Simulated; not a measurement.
# Cr2Zr2S10, r2SCAN: a self-consistent calculation at fixed positions

Program: an electronic-structure code (development build), plane waves with its own PAW datasets. The cell is a known structure type with other elements put in, at an estimated volume. It was generated, and needn't be a real material.

## Input

Lengths are in Å, energies in eV and positions fractional. Keys for the starting density, mixing and convergence are left out.

```yaml
crystal:
  lattice:
    - [5.289579, 3.757537, 0.0]
    - [5.289579, -3.757537, 0.0]
    - [3.790328, 0.0, -7.960889]
  atoms:
    - { symbol: Cr, position: [0.0, 0.0, 0.0] }
    - { symbol: Cr, position: [0.0, 0.0, 0.5] }
    - { symbol: Zr, position: [0.4993, 0.5007, 0.75] }
    - { symbol: Zr, position: [0.5007, 0.4993, 0.25] }
    - { symbol: S, position: [0.9203, 0.0797, 0.75] }
    - { symbol: S, position: [0.0797, 0.9203, 0.25] }
    - { symbol: S, position: [0.718, 0.313, 0.0334] }
    - { symbol: S, position: [0.687, 0.282, 0.4666] }
    - { symbol: S, position: [0.282, 0.687, 0.9666] }
    - { symbol: S, position: [0.313, 0.718, 0.5334] }
    - { symbol: S, position: [0.2727, 0.2067, 0.8765] }
    - { symbol: S, position: [0.7933, 0.7273, 0.6235] }
    - { symbol: S, position: [0.7273, 0.7933, 0.1235] }
    - { symbol: S, position: [0.2067, 0.2727, 0.3765] }
kpoints:
  mp_grid: { grid: [3, 3, 3], shift: [0.0, 0.0, 0.0] }
magnetization:
  spin_polarized: false
scf:
  occupations: { method: gaussian, width: 0.0184 }
  lower_state_search: "off"
hamiltonian:
  pseudopotentials: { kind: paw }
  xc: r2scan
basis:
  ecutwfc: 500
```

## Result

- Free energy: -24219.7510 eV per cell, -1729.9822 eV per atom (its zero depends on the PAW datasets)
- Energy extrapolated to zero smearing: -24219.7499 eV per cell
- Valence electrons: 112
- k-points at the start of the run: 10
- Spin: not polarised

Electrons near each atom are the smooth valence density's integral over a sphere (radii in Å: Cr 1.40, Zr 1.40, S 1.32). The spheres may overlap, only waves up to 11 Å⁻¹ are summed, and the values aren't ionic charges.

| Atom | Electrons |
|---|---|
| Cr 1 | 13.84 |
| Cr 2 | 13.84 |
| Zr 3 | 10.03 |
| Zr 4 | 10.03 |
| S 5 | 5.28 |
| S 6 | 5.28 |
| S 7 | 5.40 |
| S 8 | 5.40 |
| S 9 | 5.40 |
| S 10 | 5.40 |
| S 11 | 5.23 |
| S 12 | 5.23 |
| S 13 | 5.23 |
| S 14 | 5.23 |

Long-wave Fourier components of the smooth valence density, as its integral over the cell times exp(-iG·r), in electrons:

| h k l | d, Å | Re | Im |
|---|---|---|---|
| 0 1 0 | 5.906 | 9.55 | 0.00 |
| 1 0 0 | 5.906 | 9.55 | 0.00 |
| 0 1 1 | 5.493 | 1.43 | 0.00 |
| 1 0 1 | 5.493 | -1.43 | 0.00 |
| 1 1 0 | 4.776 | 48.4 | 0.00 |
| 0 1 -1 | 4.235 | 0.58 | 0.00 |
| 1 0 -1 | 4.235 | -0.58 | 0.00 |
| 1 1 2 | 4.025 | 12.9 | 0.00 |
| 0 0 2 | 3.980 | 12.9 | 0.00 |
| 0 1 2 | 3.802 | 39.7 | 0.00 |
| 1 0 2 | 3.802 | 39.7 | 0.00 |
| 1 -1 0 | 3.757 | 40.4 | 0.00 |
| 1 -1 1 | 3.398 | -3.52 | 0.00 |
| 1 -1 -1 | 3.398 | 3.52 | 0.00 |

This state isn't known to be the ground state.
